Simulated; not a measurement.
# LaCo2Si2, a composed functional: a self-consistent calculation at fixed positions

Program: an electronic-structure code (development build), plane waves with its own PAW datasets. The cell is a known structure type with other elements put in, at an estimated volume. It was generated, and needn't be a real material.

## Input

Lengths are in Å, energies in eV and positions fractional. Keys for the starting density, mixing and convergence are left out.

```yaml
crystal:
  lattice:
    - [0.0, 3.927739, 0.0]
    - [3.927739, 0.0, 0.0]
    - [1.963869, 1.963869, -5.548178]
  atoms:
    - { symbol: La, position: [0.0, 0.0, 0.0] }
    - { symbol: Co, position: [0.75, 0.25, 0.5] }
    - { symbol: Co, position: [0.25, 0.75, 0.5] }
    - { symbol: Si, position: [0.375, 0.375, 0.25] }
    - { symbol: Si, position: [0.625, 0.625, 0.75] }
kpoints:
  mp_grid: { grid: [3, 3, 2], shift: [0, 0, 0] }
magnetization:
  spin_polarized: false
scf:
  occupations: { method: fermi_dirac }
hamiltonian:
  pseudopotentials: { kind: paw }
  xc:
    exchange: pbe
    correlation: pbe
    exx: { coeff: 0.222, omega: 0.131 }
basis:
  ecutwfc: 420
```

## Result

The hybrid ran on the mesh above. Its free energy and density were then corrected to a 5×5×3 mesh, by adding the change that a PBE run showed between the two meshes.

- Free energy: -17777.1238 eV per cell, -3555.4248 eV per atom (its zero depends on the PAW datasets)
- Valence electrons: 53
- k-points at the start of the run: 8
- Spin: not polarised

Electrons near each atom are the smooth valence density's integral over a sphere (radii in Å: La 1.40, Co 1.39, Si 1.40). The spheres may overlap, only waves up to 11 Å⁻¹ are summed, and the values aren't ionic charges.

| Atom | Electrons |
|---|---|
| La 1 | 8.18 |
| Co 2 | 16.77 |
| Co 3 | 16.77 |
| Si 4 | 3.48 |
| Si 5 | 3.48 |

Long-wave Fourier components of the smooth valence density, as its integral over the cell times exp(-iG·r), in electrons:

| h k l | d, Å | Re | Im |
|---|---|---|---|
| 0 0 1 | 5.548 | -23.2 | 0.00 |
| 1 0 1 | 3.703 | 3.01 | 0.00 |
| 0 1 0 | 3.703 | 3.01 | 0.00 |
| 0 1 1 | 3.703 | 3.01 | 0.00 |
| 1 0 0 | 3.703 | 3.01 | 0.00 |
| 1 1 1 | 2.777 | -19.2 | 0.00 |
| 1 -1 0 | 2.777 | -19.2 | 0.00 |
| 0 0 2 | 2.774 | 25.8 | 0.00 |
| 0 1 -1 | 2.693 | 4.25 | 0.00 |
| 0 1 2 | 2.693 | 4.25 | 0.00 |
| 1 0 2 | 2.693 | 4.25 | 0.00 |
| 1 0 -1 | 2.693 | 4.25 | 0.00 |
| 1 1 0 | 2.483 | 25.2 | 0.00 |
| 1 1 2 | 2.483 | 25.2 | 0.00 |

This state isn't known to be the ground state.
